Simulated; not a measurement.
# Bi4I2O8, a composed functional: a self-consistent calculation at fixed positions

Program: an electronic-structure code (development build), plane waves with its own PAW datasets. The cell is a known structure type with other elements put in, then strained and with its atoms displaced. It was generated, and needn't be a real material.

## Input

Lengths are in Å, energies in eV and positions fractional. Keys for the starting density, mixing and convergence are left out.

```yaml
crystal:
  lattice:
    - [-0.047223, -0.1501, 6.411972]
    - [4.703852, -4.808394, 3.28105]
    - [4.502699, 4.560018, -3.349962]
  atoms:
    - { symbol: Bi, position: [0.337394, 0.845812, 0.495756] }
    - { symbol: Bi, position: [0.184613, 0.496136, 0.857048] }
    - { symbol: Bi, position: [0.700482, 0.160489, 0.535157] }
    - { symbol: Bi, position: [0.824972, 0.485251, 0.135009] }
    - { symbol: I, position: [0.194897, 0.984694, 0.997125] }
    - { symbol: I, position: [0.642991, 0.995244, 0.985468] }
    - { symbol: O, position: [0.177796, 0.133811, 0.275804] }
    - { symbol: O, position: [0.39559, 0.655552, 0.117841] }
    - { symbol: O, position: [0.033336, 0.889944, 0.683109] }
    - { symbol: O, position: [0.926297, 0.322874, 0.873486] }
    - { symbol: O, position: [0.745934, 0.700748, 0.906216] }
    - { symbol: O, position: [0.866129, 0.904601, 0.330342] }
    - { symbol: O, position: [0.562798, 0.30739, 0.153019] }
    - { symbol: O, position: [0.447081, 0.116413, 0.691299] }
kpoints:
  mp_grid: { grid: [4, 3, 3], shift: [0.0, 0.0, 0.0] }
magnetization:
  spin_polarized: false
scf:
  occupations: { method: tetrahedron }
  lower_state_search: "off"
hamiltonian:
  pseudopotentials: { kind: paw }
  xc: { exchange: { b88: 0.45, rpbe: 0.55 }, correlation: pbe }
basis:
  ecutwfc: 420
```

## Result

- Free energy: -69291.3223 eV per cell, -4949.3802 eV per atom (its zero depends on the PAW datasets)
- Valence electrons: 142
- k-points at the start of the run: 19
- Spin: not polarised

Electrons near each atom are the smooth valence density's integral over a sphere (radii in Å: Bi 1.40, I 1.40, O 0.95). The spheres may overlap, only waves up to 11 Å⁻¹ are summed, and the values aren't ionic charges.

| Atom | Electrons |
|---|---|
| Bi 1 | 12.51 |
| Bi 2 | 12.60 |
| Bi 3 | 12.60 |
| Bi 4 | 12.60 |
| I 5 | 15.14 |
| I 6 | 15.23 |
| O 7 | 5.55 |
| O 8 | 5.56 |
| O 9 | 5.61 |
| O 10 | 5.55 |
| O 11 | 5.62 |
| O 12 | 5.53 |
| O 13 | 5.50 |
| O 14 | 5.60 |

Long-wave Fourier components of the smooth valence density, as its integral over the cell times exp(-iG·r), in electrons:

| h k l | d, Å | Re | Im |
|---|---|---|---|
| 0 1 0 | 6.689 | 26.0 | -1.43 |
| 0 0 1 | 6.334 | 28.8 | 2.93 |
| 1 1 -1 | 5.379 | -2.43 | -0.47 |
| 1 0 -1 | 5.298 | -2.02 | -1.34 |
| 1 1 0 | 5.215 | 2.34 | -3.86 |
| 1 0 0 | 5.143 | -1.94 | 1.60 |
| 0 1 -1 | 4.600 | -11.7 | -1.97 |
| 0 1 1 | 4.598 | -11.7 | 4.30 |
| 1 2 -1 | 3.576 | -20.7 | -10.2 |
| 1 2 0 | 3.526 | 15.2 | 6.64 |
| 1 -1 -1 | 3.505 | 14.0 | 10.4 |
| 1 1 -2 | 3.488 | 12.7 | 8.56 |
| 1 0 -2 | 3.465 | -21.3 | -10.7 |
| 1 -1 0 | 3.460 | -19.2 | -6.13 |

This state isn't known to be the ground state.
